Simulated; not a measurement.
# C2H4, PBEsol: a self-consistent calculation at fixed positions

Program: an electronic-structure code (development build), plane waves with its own PAW datasets. The system is an isolated atom, molecule or cluster in a periodic box.

## Input

Lengths are in Å, energies in eV and positions fractional. Keys for the starting density, mixing and convergence are left out.

```yaml
crystal:
  lattice:
    - [10.175821, 0.0, 0.0]
    - [0.0, 10.082308, 0.0]
    - [0.0, 0.0, 8.40005]
  atoms:
    - { symbol: C, position: [0.436939785, 0.476247852, 0.532388354] }
    - { symbol: C, position: [0.552883288, 0.526506118, 0.47558241] }
    - { symbol: H, position: [0.36874924, 0.543878152, 0.553297134] }
    - { symbol: H, position: [0.421227042, 0.372169384, 0.53049436] }
    - { symbol: H, position: [0.568106291, 0.627830616, 0.47087893] }
    - { symbol: H, position: [0.63125076, 0.455787237, 0.446702866] }
kpoints:
  mp_grid: { grid: [1, 1, 1], shift: [0.0, 0.0, 0.0] }
magnetization:
  spin_polarized: false
scf:
  occupations: { method: fermi_dirac }
  lower_state_search: "off"
hamiltonian:
  pseudopotentials: { kind: paw }
  xc: pbesol
basis:
  ecutwfc: 420
```

## Result

- Free energy: -555.2348 eV per cell, -92.5391 eV per atom (its zero depends on the PAW datasets)
- Energy extrapolated to zero smearing: -555.2348 eV per cell
- Valence electrons: 12
- k-points at the start of the run: 1
- Spin: not polarised

Electrons near each atom are the smooth valence density's integral over a sphere (radii in Å: C 1.06, H 0.66). The spheres may overlap, only waves up to 11 Å⁻¹ are summed, and the values aren't ionic charges.

| Atom | Electrons |
|---|---|
| C 1 | 4.63 |
| C 2 | 4.54 |
| H 3 | 1.00 |
| H 4 | 0.90 |
| H 5 | 0.94 |
| H 6 | 0.86 |

Long-wave Fourier components of the smooth valence density, as its integral over the cell times exp(-iG·r), in electrons:

| h k l | d, Å | Re | Im |
|---|---|---|---|
| 1 0 0 | 10.176 | -10.2 | -0.28 |
| 0 1 0 | 10.082 | -10.8 | 0.06 |
| 0 0 1 | 8.400 | -10.9 | 0.20 |
| 1 1 0 | 7.162 | 8.50 | 0.17 |
| 1 -1 0 | 7.162 | 9.76 | 0.35 |
| 1 0 1 | 6.478 | 10.3 | 0.09 |
| 1 0 -1 | 6.478 | 8.28 | 0.41 |
| 0 1 1 | 6.454 | 10.1 | -0.25 |
| 0 1 -1 | 6.454 | 9.51 | 0.12 |
| 1 1 1 | 5.450 | -8.90 | -0.02 |
| 1 1 -1 | 5.450 | -6.56 | -0.27 |
| 1 -1 1 | 5.450 | -9.53 | -0.15 |
| 1 -1 -1 | 5.450 | -8.30 | -0.48 |
| 2 0 0 | 5.088 | 5.91 | 0.39 |

This state isn't known to be the ground state.
